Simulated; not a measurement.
# ReAg2Cl6, a composed functional: a self-consistent calculation at fixed positions

Program: an electronic-structure code (development build), plane waves with its own PAW datasets. The cell is a slab in vacuum. It was generated, and needn't be a real material.

## Input

Lengths are in Å, energies in eV and positions fractional. Keys for the starting density, mixing and convergence are left out.

```yaml
crystal:
  lattice:
    - [6.770048, 0.0, 0.0]
    - [3.204042, 5.986262, 0.0]
    - [0.0, 0.0, 21.71007549]
  atoms:
    - { symbol: Re, position: [0.177776, 0.259965, 0.58554248] }
    - { symbol: Ag, position: [0.202462, 0.21878, 0.39152328] }
    - { symbol: Ag, position: [0.513867, 0.54177, 0.50516805] }
    - { symbol: Cl, position: [0.041512, 0.024177, 0.54621186] }
    - { symbol: Cl, position: [0.794731, 0.286392, 0.39213879] }
    - { symbol: Cl, position: [0.447216, 0.103509, 0.48697629] }
    - { symbol: Cl, position: [0.382133, 0.452482, 0.60847672] }
    - { symbol: Cl, position: [0.965027, 0.536821, 0.52021846] }
    - { symbol: Cl, position: [0.305192, 0.673792, 0.40873804] }
kpoints:
  mp_grid: { grid: [3, 3, 1], shift: [0.5, 0.5, 0.0] }
magnetization:
  spin_polarized: false
scf:
  occupations: { method: fermi_dirac, width: 0.1373 }
  lower_state_search: "off"
hamiltonian:
  pseudopotentials: { kind: paw }
  xc: { exchange: r2scan, correlation: pbe }
efield:
  axis: 3
  dipole_correction: true
basis:
  ecutwfc: 500
```

## Result

- Free energy: -32587.2660 eV per cell, -3620.8073 eV per atom (its zero depends on the PAW datasets)
- Energy extrapolated to zero smearing: -32587.0088 eV per cell
- Valence electrons: 95
- k-points at the start of the run: 5
- Spin: not polarised

Electrons near each atom are the smooth valence density's integral over a sphere (radii in Å: Re 1.40, Ag 1.40, Cl 1.28). The spheres may overlap, only waves up to 11 Å⁻¹ are summed, and the values aren't ionic charges.

| Atom | Electrons |
|---|---|
| Re 1 | 13.35 |
| Ag 2 | 17.77 |
| Ag 3 | 17.82 |
| Cl 4 | 6.20 |
| Cl 5 | 6.11 |
| Cl 6 | 6.15 |
| Cl 7 | 6.27 |
| Cl 8 | 6.26 |
| Cl 9 | 6.14 |

Long-wave Fourier components of the smooth valence density, as its integral over the cell times exp(-iG·r), in electrons:

| h k l | d, Å | Re | Im |
|---|---|---|---|
| 0 0 1 | 21.710 | -83.1 | -5.25 |
| 0 0 2 | 10.855 | 53.0 | 6.30 |
| 0 0 3 | 7.237 | -18.3 | -1.50 |
| 0 1 0 | 5.986 | -18.7 | -29.9 |
| 1 0 0 | 5.969 | -5.19 | -31.7 |
| 1 1 0 | 5.816 | -2.12 | -15.7 |
| 0 1 1 | 5.771 | 13.3 | 19.8 |
| 0 1 -1 | 5.771 | 21.4 | 27.0 |
| 1 0 1 | 5.755 | 5.14 | 25.0 |
| 1 0 -1 | 5.755 | 7.59 | 26.6 |
| 1 1 1 | 5.618 | -6.00 | 14.4 |
| 1 1 -1 | 5.618 | 6.51 | 13.1 |
| 0 0 4 | 5.428 | -6.85 | -7.31 |
| 0 1 2 | 5.242 | -8.94 | -1.67 |

This state isn't known to be the ground state.
